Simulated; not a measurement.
# Ru4Er4Si4, PBE: a self-consistent calculation at fixed positions

Program: an electronic-structure code (development build), plane waves with its own PAW datasets. The cell is a known structure type with other elements put in, then strained and with its atoms displaced. It was generated, and needn't be a real material.

## Input

Lengths are in Å, energies in eV and positions fractional. Keys for the starting density, mixing and convergence are left out.

```yaml
crystal:
  lattice:
    - [6.95291, 0.045613, 0.005476]
    - [0.028433, 4.340209, 0.036732]
    - [0.005727, 0.061626, 7.250392]
  atoms:
    - { symbol: Ru, position: [0.332514, 0.314385, 0.465105] }
    - { symbol: Ru, position: [0.188924, 0.796925, 0.936461] }
    - { symbol: Ru, position: [0.870271, 0.263257, 0.071742] }
    - { symbol: Ru, position: [0.627628, 0.737002, 0.586562] }
    - { symbol: Er, position: [0.967978, 0.246695, 0.674017] }
    - { symbol: Er, position: [0.488915, 0.74966, 0.199272] }
    - { symbol: Er, position: [0.51351, 0.221523, 0.795151] }
    - { symbol: Er, position: [0.994823, 0.840138, 0.303987] }
    - { symbol: Si, position: [0.217674, 0.256507, 0.070985] }
    - { symbol: Si, position: [0.274815, 0.746866, 0.607406] }
    - { symbol: Si, position: [0.707567, 0.260247, 0.398861] }
    - { symbol: Si, position: [0.792705, 0.767691, 0.892451] }
kpoints:
  mp_grid: { grid: [3, 4, 3], shift: [0.0, 0.5, 0.0] }
magnetization:
  spin_polarized: false
scf:
  occupations: { method: fermi_dirac }
  lower_state_search: "off"
hamiltonian:
  pseudopotentials: { kind: paw }
  xc: pbe
basis:
  ecutwfc: 420
```

## Result

- Free energy: -74408.5063 eV per cell, -6200.7089 eV per atom (its zero depends on the PAW datasets)
- Energy extrapolated to zero smearing: -74407.4247 eV per cell
- Valence electrons: 168
- k-points at the start of the run: 18
- Spin: not polarised

Electrons near each atom are the smooth valence density's integral over a sphere (radii in Å: Ru 1.40, Er 1.40, Si 1.40). The spheres may overlap, only waves up to 11 Å⁻¹ are summed, and the values aren't ionic charges.

| Atom | Electrons |
|---|---|
| Ru 1 | 15.33 |
| Ru 2 | 15.34 |
| Ru 3 | 15.25 |
| Ru 4 | 15.31 |
| Er 5 | 20.15 |
| Er 6 | 20.10 |
| Er 7 | 20.25 |
| Er 8 | 20.17 |
| Si 9 | 3.76 |
| Si 10 | 3.89 |
| Si 11 | 3.51 |
| Si 12 | 3.47 |

Long-wave Fourier components of the smooth valence density, as its integral over the cell times exp(-iG·r), in electrons:

| h k l | d, Å | Re | Im |
|---|---|---|---|
| 0 0 1 | 7.250 | -3.86 | 3.56 |
| 1 0 0 | 6.952 | -2.05 | -0.22 |
| 1 0 1 | 5.021 | 0.00 | -8.37 |
| 1 0 -1 | 5.014 | 6.95 | 4.78 |
| 0 1 0 | 4.340 | 9.55 | -2.06 |
| 0 1 1 | 3.752 | 43.0 | 0.99 |
| 1 1 0 | 3.703 | 16.3 | -8.40 |
| 0 1 -1 | 3.696 | -31.9 | 6.46 |
| 1 -1 0 | 3.660 | 3.31 | 8.92 |
| 0 0 2 | 3.625 | -16.2 | -9.69 |
| 2 0 0 | 3.476 | 41.6 | 8.50 |
| 1 1 1 | 3.318 | 18.0 | -13.9 |
| 1 -1 -1 | 3.285 | -35.7 | 4.42 |
| 1 1 -1 | 3.278 | 20.8 | 2.64 |

This state isn't known to be the ground state.
